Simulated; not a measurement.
# PbTe, a composed functional: a self-consistent calculation at fixed positions

Program: an electronic-structure code (development build), plane waves with its own PAW datasets. The cell is a known structure type with other elements put in, at an estimated volume. It was generated, and needn't be a real material.

## Input

Lengths are in Å, energies in eV and positions fractional. Keys for the starting density, mixing and convergence are left out.

```yaml
crystal:
  lattice:
    - [0.0, 3.132947, 3.132947]
    - [3.132947, 0.0, 3.132947]
    - [3.132947, 3.132947, 0.0]
  atoms:
    - { symbol: Pb, position: [0.0, 0.0, 0.0] }
    - { symbol: Te, position: [0.5, 0.5, 0.5] }
kpoints:
  mp_grid: { grid: [3, 3, 3], shift: [0, 0, 0] }
magnetization:
  spin_polarized: false
scf:
  occupations: { method: fermi_dirac, width: 0.0309 }
hamiltonian:
  pseudopotentials: { kind: paw }
  xc:
    exchange: hjs_pbesol
    correlation: pbesol
    exx: { coeff: 0.316, omega: 0.246 }
basis:
  ecutwfc: 420
```

## Result

The hybrid ran on the mesh above. Its free energy and density were then corrected to a 5×5×5 mesh, by adding the change that a PBEsol run showed between the two meshes.

- Free energy: -18743.1565 eV per cell, -9371.5782 eV per atom (its zero depends on the PAW datasets)
- Valence electrons: 30
- k-points at the start of the run: 4
- Spin: not polarised

Electrons near each atom are the smooth valence density's integral over a sphere (radii in Å: Pb 1.40, Te 1.40). The spheres may overlap, only waves up to 11 Å⁻¹ are summed, and the values aren't ionic charges.

| Atom | Electrons |
|---|---|
| Pb 1 | 11.92 |
| Te 2 | 14.17 |

Long-wave Fourier components of the smooth valence density, as its integral over the cell times exp(-iG·r), in electrons:

| h k l | d, Å | Re | Im |
|---|---|---|---|
| 0 0 1 | 3.618 | -2.07 | 0.00 |
| 0 1 0 | 3.618 | -2.07 | 0.00 |
| 1 0 0 | 3.618 | -2.07 | 0.00 |
| 1 1 1 | 3.618 | -2.07 | 0.00 |
| 0 1 1 | 3.133 | 17.5 | 0.00 |
| 1 0 1 | 3.133 | 17.5 | 0.00 |
| 1 1 0 | 3.133 | 17.5 | 0.00 |
| 0 1 -1 | 2.215 | 11.9 | 0.00 |
| 1 0 -1 | 2.215 | 11.9 | 0.00 |
| 1 1 2 | 2.215 | 11.9 | 0.00 |
| 1 -1 0 | 2.215 | 11.9 | 0.00 |
| 1 2 1 | 2.215 | 11.9 | 0.00 |
| 2 1 1 | 2.215 | 11.9 | 0.00 |
| 1 1 -1 | 1.889 | -1.61 | 0.00 |

This state isn't known to be the ground state.
